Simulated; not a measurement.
# Na2Re2F6, r2SCAN: a self-consistent calculation at fixed positions

Program: an electronic-structure code (development build), plane waves with its own PAW datasets. The cell is a known structure type with other elements put in, at an estimated volume. It was generated, and needn't be a real material.

## Input

Lengths are in Å, energies in eV and positions fractional. Keys for the starting density, mixing and convergence are left out.

```yaml
crystal:
  lattice:
    - [2.593316, 4.491755, 0.0]
    - [-2.593316, 4.491755, 0.0]
    - [0.0, -2.9945, 5.196094]
  atoms:
    - { symbol: Na, position: [0.6391, 0.6391, 0.9173] }
    - { symbol: Na, position: [0.3609, 0.3609, 0.0827] }
    - { symbol: Re, position: [0.83904, 0.83904, 0.51712] }
    - { symbol: Re, position: [0.16096, 0.16096, 0.48288] }
    - { symbol: F, position: [0.8099, 0.0413, 0.2914] }
    - { symbol: F, position: [0.4402, 0.8099, 0.2914] }
    - { symbol: F, position: [0.0413, 0.4402, 0.2914] }
    - { symbol: F, position: [0.1901, 0.9587, 0.7086] }
    - { symbol: F, position: [0.5598, 0.1901, 0.7086] }
    - { symbol: F, position: [0.9587, 0.5598, 0.7086] }
kpoints:
  mp_grid: { grid: [4, 4, 4], shift: [0.0, 0.0, 0.5] }
magnetization:
  spin_polarized: false
scf:
  occupations: { method: fermi_dirac, width: 0.0407 }
  lower_state_search: "off"
hamiltonian:
  pseudopotentials: { kind: paw }
  xc: r2scan
basis:
  ecutwfc: 500
```

## Result

- Free energy: -29589.8052 eV per cell, -2958.9805 eV per atom (its zero depends on the PAW datasets)
- Energy extrapolated to zero smearing: -29589.7735 eV per cell
- Valence electrons: 90
- k-points at the start of the run: 12
- Spin: not polarised

Electrons near each atom are the smooth valence density's integral over a sphere (radii in Å: Na 1.40, Re 1.40, F 0.96). The spheres may overlap, only waves up to 11 Å⁻¹ are summed, and the values aren't ionic charges.

| Atom | Electrons |
|---|---|
| Na 1 | 8.36 |
| Na 2 | 8.36 |
| Re 3 | 14.79 |
| Re 4 | 14.79 |
| F 5 | 6.91 |
| F 6 | 6.91 |
| F 7 | 6.91 |
| F 8 | 6.91 |
| F 9 | 6.91 |
| F 10 | 6.91 |

Long-wave Fourier components of the smooth valence density, as its integral over the cell times exp(-iG·r), in electrons:

| h k l | d, Å | Re | Im |
|---|---|---|---|
| 0 0 1 | 5.196 | -20.3 | 0.00 |
| 0 1 0 | 4.316 | 7.14 | 0.00 |
| 1 1 -1 | 4.316 | 7.14 | 0.00 |
| 1 0 0 | 4.316 | 7.14 | 0.00 |
| 1 1 0 | 3.892 | -16.4 | 0.00 |
| 0 1 -1 | 3.892 | -16.4 | 0.00 |
| 1 0 -1 | 3.892 | -16.4 | 0.00 |
| 0 1 1 | 2.944 | -20.4 | 0.00 |
| 1 0 1 | 2.944 | -20.4 | 0.00 |
| 1 1 -2 | 2.944 | -20.4 | 0.00 |
| 0 0 2 | 2.598 | -6.10 | 0.00 |
| 1 2 -1 | 2.593 | 12.9 | 0.00 |
| 1 -1 0 | 2.593 | 12.9 | 0.00 |
| 2 1 -1 | 2.593 | 12.9 | 0.00 |

This state isn't known to be the ground state.
